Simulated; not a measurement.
# ScGaNi2, a composed functional: a self-consistent calculation at fixed positions

Program: an electronic-structure code (development build), plane waves with its own PAW datasets. The cell is a slab in vacuum. It was generated, and needn't be a real material.

## Input

Lengths are in Å, energies in eV and positions fractional. Keys for the starting density, mixing and convergence are left out.

```yaml
crystal:
  lattice:
    - [4.200498, 0.0, 0.0]
    - [-2.327785, -3.77434, 0.0]
    - [0.0, 0.0, 15.250453]
  atoms:
    - { symbol: Sc, position: [0.689786, 0.192167, 0.123851] }
    - { symbol: Ga, position: [0.993089, 0.972963, 0.031636] }
    - { symbol: Ni, position: [0.29028, 0.595832, 0.082218] }
    - { symbol: Ni, position: [0.03685, 0.952593, 0.176473] }
kpoints:
  mp_grid: { grid: [5, 5, 1], shift: [0.5, 0.0, 0.0] }
magnetization:
  spin_polarized: false
scf:
  occupations: { method: gaussian, width: 0.1139 }
  lower_state_search: "off"
hamiltonian:
  pseudopotentials: { kind: paw }
  xc: { exchange: pbe, correlation: lda }
basis:
  ecutwfc: 420
```

## Result

- Free energy: -17714.3559 eV per cell, -4428.5890 eV per atom (its zero depends on the PAW datasets)
- Energy extrapolated to zero smearing: -17714.3488 eV per cell
- Valence electrons: 60
- k-points at the start of the run: 13
- Spin: not polarised

Electrons near each atom are the smooth valence density's integral over a sphere (radii in Å: Sc 1.40, Ga 1.40, Ni 1.38). The spheres may overlap, only waves up to 11 Å⁻¹ are summed, and the values aren't ionic charges.

| Atom | Electrons |
|---|---|
| Sc 1 | 10.01 |
| Ga 2 | 12.25 |
| Ni 3 | 17.76 |
| Ni 4 | 17.67 |

Long-wave Fourier components of the smooth valence density, as the integral over the cell of the density times exp(-iG·r), in electrons:

| h k l | d, Å | Re | Im |
|---|---|---|---|
| 0 0 1 | 15.251 | 43.5 | -34.7 |
| 0 0 2 | 7.625 | 9.79 | -43.0 |
| 0 0 3 | 5.083 | -12.4 | -25.9 |
| 0 0 4 | 3.813 | -11.9 | -6.28 |
| 0 1 0 | 3.774 | 14.6 | 7.61 |
| 1 -1 0 | 3.763 | 10.4 | 5.29 |
| 0 1 1 | 3.664 | 10.8 | -4.39 |
| 0 1 -1 | 3.664 | 3.68 | 16.4 |
| 1 -1 1 | 3.653 | 5.71 | 1.75 |
| 1 -1 -1 | 3.653 | 5.83 | 13.3 |
| 1 0 0 | 3.575 | 17.9 | -10.6 |
| 1 0 1 | 3.481 | 5.58 | -19.6 |
| 1 0 -1 | 3.481 | 16.2 | 2.32 |
| 0 1 2 | 3.383 | -0.96 | -4.01 |

This state isn't known to be the ground state. Spin polarisation was switched off, and a magnetic state may lie much lower.
